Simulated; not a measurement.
# Si2Ru2Ho, a composed functional: a self-consistent calculation at fixed positions

Program: an electronic-structure code (development build), plane waves with its own PAW datasets. The cell is a known structure type with other elements put in, at an estimated volume. It was generated, and needn't be a real material.

## Input

Lengths are in Å, energies in eV and positions fractional. Keys for the starting density, mixing and convergence are left out.

```yaml
crystal:
  lattice:
    - [0.0, 4.174205, 0.0]
    - [4.174205, 0.0, 0.0]
    - [2.087103, 2.087103, -4.891493]
  atoms:
    - { symbol: Si, position: [0.381, 0.381, 0.238] }
    - { symbol: Si, position: [0.619, 0.619, 0.762] }
    - { symbol: Ru, position: [0.75, 0.25, 0.5] }
    - { symbol: Ru, position: [0.25, 0.75, 0.5] }
    - { symbol: Ho, position: [0.0, 0.0, 0.0] }
kpoints:
  mp_grid: { grid: [5, 5, 4], shift: [0.5, 0.5, 0.0] }
magnetization:
  spin_polarized: false
scf:
  occupations: { method: fermi_dirac, width: 0.0364 }
  lower_state_search: "off"
hamiltonian:
  pseudopotentials: { kind: paw }
  xc:
    exchange: { pbe: { weight: 1.0, kappa: 0.995, mu: 0.1348 } }
    correlation: pbe
basis:
  ecutwfc: 420
```

## Result

- Free energy: -24092.7192 eV per cell, -4818.5438 eV per atom (its zero depends on the PAW datasets)
- Energy extrapolated to zero smearing: -24092.6166 eV per cell
- Valence electrons: 61
- k-points at the start of the run: 33
- Spin: not polarised

Electrons near each atom are the smooth valence density's integral over a sphere (radii in Å: Si 1.40, Ru 1.40, Ho 1.40). The spheres may overlap, only waves up to 11 Å⁻¹ are summed, and the values aren't ionic charges.

| Atom | Electrons |
|---|---|
| Si 1 | 3.83 |
| Si 2 | 3.83 |
| Ru 3 | 15.28 |
| Ru 4 | 15.28 |
| Ho 5 | 18.91 |

Long-wave Fourier components of the smooth valence density, as its integral over the cell times exp(-iG·r), in electrons:

| h k l | d, Å | Re | Im |
|---|---|---|---|
| 0 0 1 | 4.891 | -8.56 | 0.00 |
| 0 1 0 | 3.839 | 13.0 | 0.00 |
| 0 1 1 | 3.839 | 13.0 | 0.00 |
| 1 0 0 | 3.839 | 13.0 | 0.00 |
| 1 0 1 | 3.839 | 13.0 | 0.00 |
| 1 1 1 | 2.952 | -3.56 | 0.00 |
| 1 -1 0 | 2.952 | -3.56 | 0.00 |
| 0 1 2 | 2.570 | 12.8 | 0.00 |
| 0 1 -1 | 2.570 | 12.8 | 0.00 |
| 1 0 -1 | 2.570 | 12.8 | 0.00 |
| 1 0 2 | 2.570 | 12.8 | 0.00 |
| 1 1 0 | 2.527 | 28.0 | 0.00 |
| 1 1 2 | 2.527 | 28.0 | 0.00 |
| 1 -1 -1 | 2.527 | 28.0 | 0.00 |

This state isn't known to be the ground state.
